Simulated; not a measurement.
# SnRhMg4Si2, PBE: a self-consistent calculation at fixed positions

Program: an electronic-structure code (development build), plane waves with its own PAW datasets. The cell is a crystal's, with a point defect. It was generated, and needn't be a real material.

## Input

Lengths are in Å, energies in eV and positions fractional. Keys for the starting density, mixing and convergence are left out.

```yaml
crystal:
  lattice:
    - [4.260378, -0.057605, -0.021926]
    - [-0.057605, 4.273532, 0.018762]
    - [-0.043521, 0.037241, 8.467365]
  atoms:
    - { symbol: Sn, position: [0.98472, 0.944579, 0.513745] }
    - { symbol: Rh, position: [0.992305, 0.993507, 0.993806] }
    - { symbol: Mg, position: [0.022964, 0.477517, 0.185024] }
    - { symbol: Mg, position: [0.463419, 0.974736, 0.187939] }
    - { symbol: Si, position: [0.069936, 0.517982, 0.804976] }
    - { symbol: Mg, position: [0.487506, 0.058113, 0.829988] }
    - { symbol: Si, position: [0.493946, 0.500309, 0.363327] }
    - { symbol: Mg, position: [0.486718, 0.47131, 0.62292] }
kpoints:
  mp_grid: { grid: [4, 4, 2], shift: [0.5, 0.5, 0.5] }
magnetization:
  spin_polarized: false
scf:
  occupations: { method: gaussian, width: 0.2027 }
  lower_state_search: "off"
hamiltonian:
  pseudopotentials: { kind: paw }
  xc: pbe
basis:
  ecutwfc: 420
```

## Result

- Free energy: -21392.2349 eV per cell, -2674.0294 eV per atom (its zero depends on the PAW datasets)
- Energy extrapolated to zero smearing: -21392.1971 eV per cell
- Valence electrons: 79
- k-points at the start of the run: 16
- Spin: not polarised

Electrons near each atom are the smooth valence density's integral over a sphere (radii in Å: Sn 1.40, Rh 1.40, Mg 1.40, Si 1.40). The spheres may overlap, only waves up to 11 Å⁻¹ are summed, and the values aren't ionic charges.

| Atom | Electrons |
|---|---|
| Sn 1 | 12.10 |
| Rh 2 | 16.35 |
| Mg 3 | 9.15 |
| Mg 4 | 9.18 |
| Si 5 | 3.22 |
| Mg 6 | 9.18 |
| Si 7 | 3.45 |
| Mg 8 | 9.46 |

Long-wave Fourier components of the smooth valence density, as its integral over the cell times exp(-iG·r), in electrons:

| h k l | d, Å | Re | Im |
|---|---|---|---|
| 0 0 1 | 8.467 | 7.21 | -0.19 |
| 0 1 0 | 4.272 | 18.3 | 0.09 |
| 1 0 0 | 4.259 | 7.36 | -3.77 |
| 0 0 2 | 4.233 | 6.10 | -10.1 |
| 0 1 1 | 3.827 | 16.3 | -1.07 |
| 1 0 -1 | 3.820 | 7.99 | 6.51 |
| 0 1 -1 | 3.801 | 10.1 | -4.95 |
| 1 0 1 | 3.789 | 5.73 | -9.51 |
| 1 -1 0 | 3.058 | 5.79 | -3.81 |
| 0 1 2 | 3.020 | 16.7 | 14.8 |
| 1 0 -2 | 3.018 | 23.4 | 4.14 |
| 0 1 -2 | 2.994 | 14.0 | -6.26 |
| 1 0 2 | 2.987 | 20.0 | 3.51 |
| 1 1 0 | 2.976 | 4.68 | 6.17 |

This state isn't known to be the ground state.
